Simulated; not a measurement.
# O10Ca2Si4, PBE: a self-consistent calculation at fixed positions

Program: an electronic-structure code (development build), plane waves with its own PAW datasets. The cell is a known structure type with other elements put in, at an estimated volume. It was generated, and needn't be a real material.

## Input

Lengths are in Å, energies in eV and positions fractional. Keys for the starting density, mixing and convergence are left out.

```yaml
crystal:
  lattice:
    - [3.187438, 4.403498, 0.0]
    - [3.348853, -4.403498, 0.0]
    - [3.842618, 0.167401, -6.330232]
  atoms:
    - { symbol: O, position: [0.824, 0.182, 0.749] }
    - { symbol: O, position: [0.176, 0.818, 0.251] }
    - { symbol: Ca, position: [0.1063, 0.9451, 0.7336] }
    - { symbol: Ca, position: [0.8937, 0.0549, 0.2664] }
    - { symbol: Si, position: [0.5, 0.0, 0.0] }
    - { symbol: O, position: [0.194, 0.302, 0.385] }
    - { symbol: O, position: [0.806, 0.698, 0.615] }
    - { symbol: Si, position: [0.0, 0.5, 0.5] }
    - { symbol: O, position: [0.316, 0.666, 0.566] }
    - { symbol: O, position: [0.684, 0.334, 0.434] }
    - { symbol: O, position: [0.323, 0.717, 0.921] }
    - { symbol: O, position: [0.677, 0.283, 0.079] }
    - { symbol: O, position: [0.707, 0.795, 0.094] }
    - { symbol: O, position: [0.293, 0.205, 0.906] }
    - { symbol: Si, position: [0.4327, 0.5617, 0.7563] }
    - { symbol: Si, position: [0.5673, 0.4383, 0.2437] }
kpoints:
  mp_grid: { grid: [4, 4, 3], shift: [0.0, 0.5, 0.5] }
magnetization:
  spin_polarized: false
scf:
  occupations: { method: fermi_dirac }
  lower_state_search: "off"
hamiltonian:
  pseudopotentials: { kind: paw }
  xc: pbe
basis:
  ecutwfc: 420
```

## Result

- Free energy: -11870.0953 eV per cell, -741.8810 eV per atom (its zero depends on the PAW datasets)
- Energy extrapolated to zero smearing: -11870.0953 eV per cell
- Valence electrons: 96
- k-points at the start of the run: 24
- Spin: not polarised

Electrons near each atom are the smooth valence density's integral over a sphere (radii in Å: O 0.95, Ca 1.40, Si 1.40). The spheres may overlap, only waves up to 11 Å⁻¹ are summed, and the values aren't ionic charges.

| Atom | Electrons |
|---|---|
| O 1 | 5.80 |
| O 2 | 5.80 |
| Ca 3 | 8.54 |
| Ca 4 | 8.54 |
| Si 5 | 4.67 |
| O 6 | 5.80 |
| O 7 | 5.80 |
| Si 8 | 4.59 |
| O 9 | 5.75 |
| O 10 | 5.75 |
| O 11 | 5.77 |
| O 12 | 5.77 |
| O 13 | 5.79 |
| O 14 | 5.79 |
| Si 15 | 5.52 |
| Si 16 | 5.52 |

Long-wave Fourier components of the smooth valence density, as the integral over the cell of the density times exp(-iG·r), in electrons:

| h k l | d, Å | Re | Im |
|---|---|---|---|
| 0 0 1 | 6.330 | -1.06 | 0.00 |
| 0 1 1 | 4.981 | 4.26 | 0.00 |
| 1 0 1 | 4.951 | -2.10 | 0.00 |
| 0 1 0 | 4.780 | 6.64 | 0.00 |
| 1 0 0 | 4.655 | 4.53 | 0.00 |
| 1 -1 0 | 4.402 | 2.48 | 0.00 |
| 1 -1 1 | 3.660 | 1.02 | 0.00 |
| 1 -1 -1 | 3.570 | -2.87 | 0.00 |
| 1 0 2 | 3.423 | -0.21 | 0.00 |
| 0 1 2 | 3.395 | -0.38 | 0.00 |
| 1 1 1 | 3.254 | 2.26 | 0.00 |
| 0 1 -1 | 3.209 | 12.5 | 0.00 |
| 0 0 2 | 3.165 | -5.05 | 0.00 |
| 1 0 -1 | 3.140 | -13.8 | 0.00 |

This state isn't known to be the ground state.
